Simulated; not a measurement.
# B2Pd, a composed functional: a self-consistent calculation at fixed positions

Program: an electronic-structure code (development build), plane waves with its own PAW datasets. The cell is a known structure type with other elements put in, then strained and with its atoms displaced. It was generated, and needn't be a real material.

## Input

Lengths are in Å, energies in eV and positions fractional. Keys for the starting density, mixing and convergence are left out.

```yaml
crystal:
  lattice:
    - [2.762494, -0.057455, -0.012188]
    - [-1.431004, 2.430672, -0.005354]
    - [-0.013163, -0.014277, 3.097067]
  atoms:
    - { symbol: B, position: [0.321287, 0.627527, 0.477854] }
    - { symbol: B, position: [0.665308, 0.324266, 0.487958] }
    - { symbol: Pd, position: [0.006022, 0.981177, 0.011807], spin: 1.0 }
kpoints:
  mp_grid: { grid: [5, 5, 4], shift: [0, 0, 0] }
magnetization:
  spin_polarized: true
scf:
  occupations: { method: fermi_dirac }
hamiltonian:
  pseudopotentials: { kind: paw }
  xc:
    exchange: hjs_pbesol
    correlation: pbesol
    exx: { coeff: 0.16, omega: 0.249 }
basis:
  ecutwfc: 420
```

## Result

The hybrid ran on the mesh above. Its free energy and density were then corrected to a 8×7×6 mesh, by adding the change that a PBEsol run showed between the two meshes.

- Free energy: -7223.3158 eV per cell, -2407.7719 eV per atom (its zero depends on the PAW datasets)
- Valence electrons: 24
- k-points at the start of the run: 51
- Spin: collinear, with every site's spin moment under 0.01 μB

Electrons near each atom are the smooth valence density's integral over a sphere (radii in Å: B 1.15, Pd 1.40). The spheres may overlap, only waves up to 11 Å⁻¹ are summed, and the values aren't ionic charges.

| Atom | Electrons |
|---|---|
| B 1 | 4.19 |
| B 2 | 4.18 |
| Pd 3 | 18.45 |

Long-wave Fourier components of the smooth valence density, as its integral over the cell times exp(-iG·r), in electrons:

| h k l | d, Å | Re | Im |
|---|---|---|---|
| 0 0 1 | 3.097 | 8.77 | -1.23 |
| 1 -1 0 | 2.437 | 8.56 | -1.39 |
| 0 1 0 | 2.400 | 8.17 | 0.93 |
| 1 0 0 | 2.351 | 8.34 | -0.39 |
| 1 -1 -1 | 1.918 | 7.33 | -0.65 |
| 1 -1 1 | 1.913 | 7.20 | -1.59 |
| 0 1 -1 | 1.906 | 7.36 | 1.35 |
| 0 1 1 | 1.888 | 7.38 | 0.45 |
| 1 0 -1 | 1.884 | 7.17 | 0.22 |
| 1 0 1 | 1.862 | 6.93 | -0.69 |
| 0 0 2 | 1.548 | 5.01 | -0.59 |
| 1 -2 0 | 1.410 | 3.36 | -0.95 |
| 2 -1 0 | 1.380 | 3.07 | -0.63 |
| 1 1 0 | 1.360 | 3.11 | 0.24 |

This state isn't known to be the ground state.
